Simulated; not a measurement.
# VCl2O2, r2SCAN: a self-consistent calculation at fixed positions

Program: an electronic-structure code (development build), plane waves with its own PAW datasets. The cell is a crystal's, with a point defect. It was generated, and needn't be a real material.

## Input

Lengths are in Å, energies in eV and positions fractional. Keys for the starting density, mixing and convergence are left out.

```yaml
crystal:
  lattice:
    - [3.846106, -0.014067, 0.000972]
    - [-0.01228, 3.339172, -0.013096]
    - [0.002034, -0.031392, 8.143861]
  atoms:
    - { symbol: V, position: [0.52847, 0.053508, 0.895132], spin: 2.0 }
    - { symbol: Cl, position: [0.989697, 0.983256, 0.333698] }
    - { symbol: Cl, position: [0.485678, 0.512265, 0.698952] }
    - { symbol: O, position: [0.009274, 0.004885, 0.95903] }
    - { symbol: O, position: [0.487176, 0.527134, 0.027687] }
kpoints:
  mp_grid: { grid: [5, 5, 3], shift: [0.5, 0.5, 0.0] }
magnetization:
  spin_polarized: true
  magnetic_field: 61.15
scf:
  occupations: { method: fermi_dirac }
hamiltonian:
  pseudopotentials: { kind: paw }
  xc: r2scan
basis:
  ecutwfc: 500
```

## Result

- Free energy: -6221.0065 eV per cell, -1244.2013 eV per atom (its zero depends on the PAW datasets)
- Energy extrapolated to zero smearing: -6220.9645 eV per cell
- Valence electrons: 39
- k-points at the start of the run: 38
- Spin: collinear
- Total spin moment of the cell: about 1.0 μB

Electrons near each atom are the smooth valence density's integral over a sphere (radii in Å: V 1.40, Cl 1.28, O 0.95). The spheres may overlap, only waves up to 11 Å⁻¹ are summed, and the values aren't ionic charges. The spin moments are the program's own, from other spheres that don't overlap.

| Atom | Electrons | Spin moment, μB |
|---|---|---|
| V 1 | 12.59 | -0.72 |
| Cl 2 | 5.86 | 0.81 |
| Cl 3 | 6.28 | 0.03 |
| O 4 | 5.50 | 0.42 |
| O 5 | 5.46 | 0.55 |

Long-wave Fourier components of the smooth valence density, as its integral over the cell times exp(-iG·r), in electrons:

| h k l | d, Å | Re | Im |
|---|---|---|---|
| 0 0 1 | 8.144 | 15.5 | 8.17 |
| 0 0 2 | 4.072 | 5.48 | 11.5 |
| 1 0 0 | 3.846 | -9.15 | 0.89 |
| 1 0 1 | 3.478 | -8.13 | -10.2 |
| 1 0 -1 | 3.477 | -7.34 | 11.4 |
| 0 1 0 | 3.339 | 8.15 | -1.53 |
| 0 1 -1 | 3.098 | 3.56 | -1.98 |
| 0 1 1 | 3.081 | 7.37 | -1.66 |
| 1 0 2 | 2.797 | -2.77 | 0.47 |
| 1 0 -2 | 2.795 | 0.55 | -0.53 |
| 0 0 3 | 2.715 | 8.63 | 6.05 |
| 0 1 -2 | 2.592 | -0.06 | -14.2 |
| 0 1 2 | 2.572 | 4.88 | 13.3 |
| 1 -1 0 | 2.531 | 5.74 | 0.03 |

This state isn't known to be the ground state.
